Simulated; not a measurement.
# Li2GeTeO6N, revPBE: a self-consistent calculation at fixed positions

Program: an electronic-structure code (development build), plane waves with its own PAW datasets. The cell is a crystal's, with a point defect. It was generated, and needn't be a real material.

## Input

Lengths are in Å, energies in eV and positions fractional. Keys for the starting density, mixing and convergence are left out.

```yaml
crystal:
  lattice:
    - [2.590341, 4.42311, 0.009116]
    - [-2.731041, 4.504343, -0.082223]
    - [0.13426, -3.016187, 5.158993]
  atoms:
    - { symbol: Li, position: [0.303854, 0.309174, 0.908835] }
    - { symbol: Li, position: [0.033871, 0.027999, 0.09675] }
    - { symbol: Ge, position: [0.504486, 0.509716, 0.52306] }
    - { symbol: Te, position: [0.826689, 0.827227, 0.483905] }
    - { symbol: O, position: [0.872955, 0.619847, 0.727625] }
    - { symbol: O, position: [0.22477, 0.882369, 0.725698] }
    - { symbol: O, position: [0.614518, 0.224629, 0.724316] }
    - { symbol: O, position: [0.1094, 0.458652, 0.27681] }
    - { symbol: O, position: [0.708751, 0.107706, 0.269305] }
    - { symbol: O, position: [0.45073, 0.718281, 0.276485] }
    - { symbol: "N", position: [0.980449, 0.258418, 0.474925] }
kpoints:
  mp_grid: { grid: [4, 4, 4], shift: [0.5, 0.0, 0.0] }
magnetization:
  spin_polarized: false
scf:
  occupations: { method: fermi_dirac, width: 0.0742 }
  lower_state_search: "off"
hamiltonian:
  pseudopotentials: { kind: paw }
  xc: revpbe
basis:
  ecutwfc: 420
```

## Result

- Free energy: -15485.1837 eV per cell, -1407.7440 eV per atom (its zero depends on the PAW datasets)
- Energy extrapolated to zero smearing: -15485.1412 eV per cell
- Valence electrons: 77
- k-points at the start of the run: 32
- Spin: not polarised

Electrons near each atom are the smooth valence density's integral over a sphere (radii in Å: Li 1.40, Ge 1.40, Te 1.40, O 0.95, N 1.02). The spheres may overlap, only waves up to 11 Å⁻¹ are summed, and the values aren't ionic charges.

| Atom | Electrons |
|---|---|
| Li 1 | 2.80 |
| Li 2 | 2.92 |
| Ge 3 | 13.55 |
| Te 4 | 14.69 |
| O 5 | 5.65 |
| O 6 | 5.68 |
| O 7 | 5.67 |
| O 8 | 5.68 |
| O 9 | 5.65 |
| O 10 | 5.67 |
| N 11 | 4.63 |

Long-wave Fourier components of the smooth valence density, as its integral over the cell times exp(-iG·r), in electrons:

| h k l | d, Å | Re | Im |
|---|---|---|---|
| 0 0 1 | 5.132 | -29.6 | -0.30 |
| 0 1 0 | 4.389 | -5.71 | 6.97 |
| 1 0 0 | 4.351 | -2.03 | 10.6 |
| 1 1 -1 | 4.303 | -5.18 | -6.36 |
| 0 1 -1 | 4.035 | 7.17 | -8.32 |
| 1 0 -1 | 3.855 | 3.07 | -10.8 |
| 1 1 0 | 3.835 | 6.53 | 7.70 |
| 1 0 1 | 2.958 | 3.14 | -11.7 |
| 1 1 -2 | 2.937 | 5.28 | 8.33 |
| 0 1 1 | 2.907 | 6.18 | -7.79 |
| 1 -1 0 | 2.659 | 8.48 | 2.87 |
| 1 2 -1 | 2.631 | 12.4 | -0.57 |
| 0 1 -2 | 2.609 | -4.37 | 2.51 |
| 0 0 2 | 2.566 | -2.54 | -0.02 |

This state isn't known to be the ground state.
